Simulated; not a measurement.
# Cu6P2S8, a composed functional: a self-consistent calculation at fixed positions

Program: an electronic-structure code (development build), plane waves with its own PAW datasets. The cell is a known structure type with other elements put in, at an estimated volume. It was generated, and needn't be a real material.

## Input

Lengths are in Å, energies in eV and positions fractional. Keys for the starting density, mixing and convergence are left out.

```yaml
crystal:
  lattice:
    - [7.46287836, 0.0, 0.0]
    - [0.0, 6.45839041, 0.0]
    - [0.0, 0.0, 6.18690705]
  atoms:
    - { symbol: Cu, position: [0.0, 0.167, 0.5] }
    - { symbol: Cu, position: [0.5, 0.833, 0.0] }
    - { symbol: Cu, position: [0.249, 0.331, 0.0] }
    - { symbol: Cu, position: [0.251, 0.669, 0.5] }
    - { symbol: Cu, position: [0.751, 0.331, 0.0] }
    - { symbol: Cu, position: [0.749, 0.669, 0.5] }
    - { symbol: P, position: [0.0, 0.834, 0.0] }
    - { symbol: P, position: [0.5, 0.166, 0.5] }
    - { symbol: S, position: [0.0, 0.832, 0.374] }
    - { symbol: S, position: [0.5, 0.168, 0.874] }
    - { symbol: S, position: [0.0, 0.167, 0.874] }
    - { symbol: S, position: [0.5, 0.833, 0.374] }
    - { symbol: S, position: [0.249, 0.332, 0.376] }
    - { symbol: S, position: [0.251, 0.668, 0.876] }
    - { symbol: S, position: [0.751, 0.332, 0.376] }
    - { symbol: S, position: [0.749, 0.668, 0.876] }
kpoints:
  mp_grid: { grid: [3, 3, 3], shift: [0.5, 0.0, 0.0] }
magnetization:
  spin_polarized: false
scf:
  occupations: { method: fermi_dirac }
  lower_state_search: "off"
hamiltonian:
  pseudopotentials: { kind: paw }
  xc: { exchange: { pbe: 0.36, rpbe: 0.64 }, correlation: pbe }
basis:
  ecutwfc: 420
```

## Result

- Free energy: -48523.9519 eV per cell, -3032.7470 eV per atom (its zero depends on the PAW datasets)
- Energy extrapolated to zero smearing: -48523.9023 eV per cell
- Valence electrons: 172
- k-points at the start of the run: 8
- Spin: not polarised

Electrons near each atom are the smooth valence density's integral over a sphere (radii in Å: Cu 1.40, P 1.39, S 1.32). The spheres may overlap, only waves up to 11 Å⁻¹ are summed, and the values aren't ionic charges.

| Atom | Electrons |
|---|---|
| Cu 1 | 18.82 |
| Cu 2 | 18.82 |
| Cu 3 | 18.77 |
| Cu 4 | 18.77 |
| Cu 5 | 18.77 |
| Cu 6 | 18.77 |
| P 7 | 4.54 |
| P 8 | 4.54 |
| S 9 | 5.43 |
| S 10 | 5.43 |
| S 11 | 5.43 |
| S 12 | 5.43 |
| S 13 | 5.42 |
| S 14 | 5.42 |
| S 15 | 5.42 |
| S 16 | 5.42 |

Long-wave Fourier components of the smooth valence density, as its integral over the cell times exp(-iG·r), in electrons:

| h k l | d, Å | Re | Im |
|---|---|---|---|
| 0 1 0 | 6.458 | -12.9 | 0.00 |
| 1 1 0 | 4.884 | 0.00 | -24.3 |
| 1 -1 0 | 4.884 | 0.00 | 24.3 |
| 1 0 1 | 4.763 | -27.1 | -0.08 |
| 1 0 -1 | 4.763 | -27.1 | 0.08 |
| 0 1 1 | 4.468 | 0.16 | -24.0 |
| 0 1 -1 | 4.468 | -0.16 | -24.0 |
| 1 1 1 | 3.833 | -13.5 | 0.00 |
| 1 1 -1 | 3.833 | -13.5 | 0.00 |
| 1 -1 1 | 3.833 | -13.5 | 0.00 |
| 1 -1 -1 | 3.833 | -13.5 | 0.00 |
| 2 0 0 | 3.731 | -27.1 | 0.00 |
| 2 1 0 | 3.231 | 57.6 | 0.00 |
| 2 -1 0 | 3.231 | 57.6 | 0.00 |

This state isn't known to be the ground state.
